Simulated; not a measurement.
# Fe2Na2O6B2, a composed functional: a self-consistent calculation at fixed positions

Program: an electronic-structure code (development build), plane waves with its own PAW datasets. The cell is a known structure type with other elements put in, at an estimated volume. It was generated, and needn't be a real material.

## Input

Lengths are in Å, energies in eV and positions fractional. Keys for the starting density, mixing and convergence are left out.

```yaml
crystal:
  lattice:
    - [4.95782034, 0.0, 0.0]
    - [2.47891017, -4.35179217, 0.0]
    - [0.9208254, 0.0, -5.38920684]
  atoms:
    - { symbol: Fe, position: [0.0, 0.0, 0.0] }
    - { symbol: Fe, position: [0.0, 0.0, 0.5] }
    - { symbol: Na, position: [0.336, 0.328, 0.75] }
    - { symbol: Na, position: [0.664, 0.672, 0.25] }
    - { symbol: O, position: [0.81533, 0.82252, 0.79396] }
    - { symbol: O, position: [0.36215, 0.82252, 0.70604] }
    - { symbol: O, position: [0.18467, 0.17748, 0.20604] }
    - { symbol: O, position: [0.63785, 0.17748, 0.29396] }
    - { symbol: O, position: [0.8206, 0.3588, 0.75] }
    - { symbol: O, position: [0.1794, 0.6412, 0.25] }
    - { symbol: B, position: [0.6698, 0.6604, 0.75] }
    - { symbol: B, position: [0.3302, 0.3396, 0.25] }
kpoints:
  mp_grid: { grid: [4, 4, 4], shift: [0.0, 0.5, 0.0] }
magnetization:
  spin_polarized: false
scf:
  occupations: { method: gaussian, width: 0.038 }
  lower_state_search: "off"
hamiltonian:
  pseudopotentials: { kind: paw }
  xc:
    exchange: { pbe: { weight: 1.0, kappa: 0.831, mu: 0.2617 } }
    correlation: { pbe: { weight: 1.0, beta: 0.0492 } }
basis:
  ecutwfc: 420
```

## Result

- Free energy: -15735.7262 eV per cell, -1311.3105 eV per atom (its zero depends on the PAW datasets)
- Energy extrapolated to zero smearing: -15735.7262 eV per cell
- Valence electrons: 92
- k-points at the start of the run: 22
- Spin: not polarised

Electrons near each atom are the smooth valence density's integral over a sphere (radii in Å: Fe 1.40, Na 1.40, O 0.95, B 1.15). The spheres may overlap, only waves up to 11 Å⁻¹ are summed, and the values aren't ionic charges.

| Atom | Electrons |
|---|---|
| Fe 1 | 15.91 |
| Fe 2 | 15.91 |
| Na 3 | 8.38 |
| Na 4 | 8.38 |
| O 5 | 5.89 |
| O 6 | 5.89 |
| O 7 | 5.89 |
| O 8 | 5.89 |
| O 9 | 5.95 |
| O 10 | 5.95 |
| B 11 | 5.61 |
| B 12 | 5.61 |

Long-wave Fourier components of the smooth valence density, as its integral over the cell times exp(-iG·r), in electrons:

| h k l | d, Å | Re | Im |
|---|---|---|---|
| 0 1 0 | 4.352 | 20.3 | 0.00 |
| 1 0 0 | 4.261 | 18.9 | 0.00 |
| 1 1 0 | 4.261 | 18.9 | 0.00 |
| 1 0 1 | 3.611 | 2.01 | 0.00 |
| 1 1 1 | 3.611 | -2.01 | 0.00 |
| 0 1 1 | 3.386 | 0.74 | 0.00 |
| 0 1 -1 | 3.386 | -0.74 | 0.00 |
| 1 0 -1 | 3.127 | 3.03 | 0.00 |
| 1 1 -1 | 3.127 | -3.03 | 0.00 |
| 0 0 2 | 2.695 | -16.1 | 0.00 |
| 1 -1 0 | 2.495 | 26.5 | 0.00 |
| 1 2 0 | 2.495 | 26.5 | 0.00 |
| 1 0 2 | 2.446 | 18.8 | 0.00 |
| 1 1 2 | 2.446 | 18.8 | 0.00 |

This state isn't known to be the ground state.
